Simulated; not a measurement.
# SnS4Cu2Hg, PBEsol: a self-consistent calculation at fixed positions

Program: an electronic-structure code (development build), plane waves with its own PAW datasets. The cell is a known structure type with other elements put in, then strained and with its atoms displaced. It was generated, and needn't be a real material.

## Input

Lengths are in Å, energies in eV and positions fractional. Keys for the starting density, mixing and convergence are left out.

```yaml
crystal:
  lattice:
    - [0.145012, 5.696594, 0.007559]
    - [5.800838, 0.145012, 0.05493]
    - [2.919125, 2.9134, -5.49502]
  atoms:
    - { symbol: Sn, position: [0.511516, 0.513434, 0.964362] }
    - { symbol: S, position: [0.431334, 0.432483, 0.709142] }
    - { symbol: S, position: [0.600489, 0.154188, 0.277871] }
    - { symbol: S, position: [0.847909, 0.868116, 0.782658] }
    - { symbol: S, position: [0.10677, 0.596653, 0.24868] }
    - { symbol: Cu, position: [0.731356, 0.19868, 0.523314] }
    - { symbol: Cu, position: [0.33658, 0.767389, 0.458826] }
    - { symbol: Hg, position: [0.99962, 0.963212, 0.042437] }
kpoints:
  mp_grid: { grid: [4, 4, 3], shift: [0.5, 0.5, 0.5] }
magnetization:
  spin_polarized: false
scf:
  occupations: { method: fermi_dirac }
  lower_state_search: "off"
hamiltonian:
  pseudopotentials: { kind: paw }
  xc: pbesol
basis:
  ecutwfc: 420
```

## Result

- Free energy: -36335.7052 eV per cell, -4541.9631 eV per atom (its zero depends on the PAW datasets)
- Energy extrapolated to zero smearing: -36335.7026 eV per cell
- Valence electrons: 96
- k-points at the start of the run: 24
- Spin: not polarised

Electrons near each atom are the smooth valence density's integral over a sphere (radii in Å: Sn 1.40, S 1.32, Cu 1.40, Hg 1.40). The spheres may overlap, only waves up to 11 Å⁻¹ are summed, and the values aren't ionic charges.

| Atom | Electrons |
|---|---|
| Sn 1 | 12.49 |
| S 2 | 5.50 |
| S 3 | 5.38 |
| S 4 | 5.36 |
| S 5 | 5.43 |
| Cu 6 | 18.58 |
| Cu 7 | 18.43 |
| Hg 8 | 18.67 |

Long-wave Fourier components of the smooth valence density, as its integral over the cell times exp(-iG·r), in electrons:

| h k l | d, Å | Re | Im |
|---|---|---|---|
| 0 0 1 | 5.526 | -7.32 | -4.03 |
| 0 1 0 | 5.173 | 10.2 | 5.93 |
| 0 1 1 | 5.092 | 3.82 | -0.18 |
| 1 0 0 | 5.064 | -6.86 | 4.86 |
| 1 0 1 | 5.056 | 9.67 | -7.32 |
| 1 1 1 | 4.167 | -5.28 | 3.79 |
| 1 -1 0 | 3.962 | -5.83 | 6.33 |
| 1 1 0 | 3.351 | 48.2 | 10.4 |
| 1 1 2 | 3.303 | 49.7 | -13.0 |
| 1 -1 1 | 3.238 | 48.0 | -0.47 |
| 1 -1 -1 | 3.202 | 49.2 | -22.7 |
| 0 1 -1 | 3.136 | -6.37 | 9.12 |
| 1 0 -1 | 3.095 | 21.4 | 3.12 |
| 1 0 2 | 3.090 | 4.16 | -9.57 |

This state isn't known to be the ground state.
